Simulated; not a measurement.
# Hg2Li2, r2SCAN: a self-consistent calculation at fixed positions

Program: an electronic-structure code (development build), plane waves with its own PAW datasets. The cell is a known structure type with other elements put in, then strained and with its atoms displaced. It was generated, and needn't be a real material.

## Input

Lengths are in Å, energies in eV and positions fractional. Keys for the starting density, mixing and convergence are left out.

```yaml
crystal:
  lattice:
    - [-0.027127, 3.601455, 3.582212]
    - [3.477912, 0.030951, 3.524134]
    - [3.527298, 3.592764, -0.018435]
  atoms:
    - { symbol: Hg, position: [0.494645, 0.52549, 0.526222] }
    - { symbol: Hg, position: [0.758146, 0.789722, 0.706409] }
    - { symbol: Li, position: [0.978716, 0.000328, 0.026167] }
    - { symbol: Li, position: [0.322137, 0.231985, 0.190467] }
kpoints:
  mp_grid: { grid: [4, 5, 4], shift: [0.0, 0.5, 0.5] }
magnetization:
  spin_polarized: false
scf:
  occupations: { method: fermi_dirac }
  lower_state_search: "off"
hamiltonian:
  pseudopotentials: { kind: paw }
  xc: r2scan
basis:
  ecutwfc: 500
```

## Result

- Free energy: -28066.8081 eV per cell, -7016.7020 eV per atom (its zero depends on the PAW datasets)
- Energy extrapolated to zero smearing: -28066.7871 eV per cell
- Valence electrons: 46
- k-points at the start of the run: 40
- Spin: not polarised

Electrons near each atom are the smooth valence density's integral over a sphere (radii in Å: Hg 1.40, Li 1.40). The spheres may overlap, only waves up to 11 Å⁻¹ are summed, and the values aren't ionic charges.

| Atom | Electrons |
|---|---|
| Hg 1 | 18.57 |
| Hg 2 | 18.56 |
| Li 3 | 2.43 |
| Li 4 | 2.46 |

Long-wave Fourier components of the smooth valence density, as the integral over the cell of the density times exp(-iG·r), in electrons:

| h k l | d, Å | Re | Im |
|---|---|---|---|
| 1 0 0 | 4.139 | -13.5 | 13.3 |
| 0 0 1 | 4.126 | -16.5 | 15.1 |
| 1 1 1 | 4.096 | -13.1 | -8.90 |
| 0 1 0 | 4.049 | -8.96 | 15.2 |
| 1 0 1 | 3.581 | 0.23 | -4.91 |
| 1 1 0 | 3.562 | 0.62 | 3.35 |
| 0 1 1 | 3.515 | -0.53 | -6.10 |
| 2 1 1 | 2.540 | 24.0 | -4.05 |
| 1 0 -1 | 2.530 | 23.0 | -2.02 |
| 1 1 2 | 2.517 | 22.7 | -1.73 |
| 0 1 -1 | 2.511 | 22.7 | -5.34 |
| 1 -1 0 | 2.501 | 23.5 | 3.42 |
| 1 2 1 | 2.475 | 22.5 | -7.13 |
| 2 1 0 | 2.164 | -9.08 | -5.88 |

This state isn't known to be the ground state.
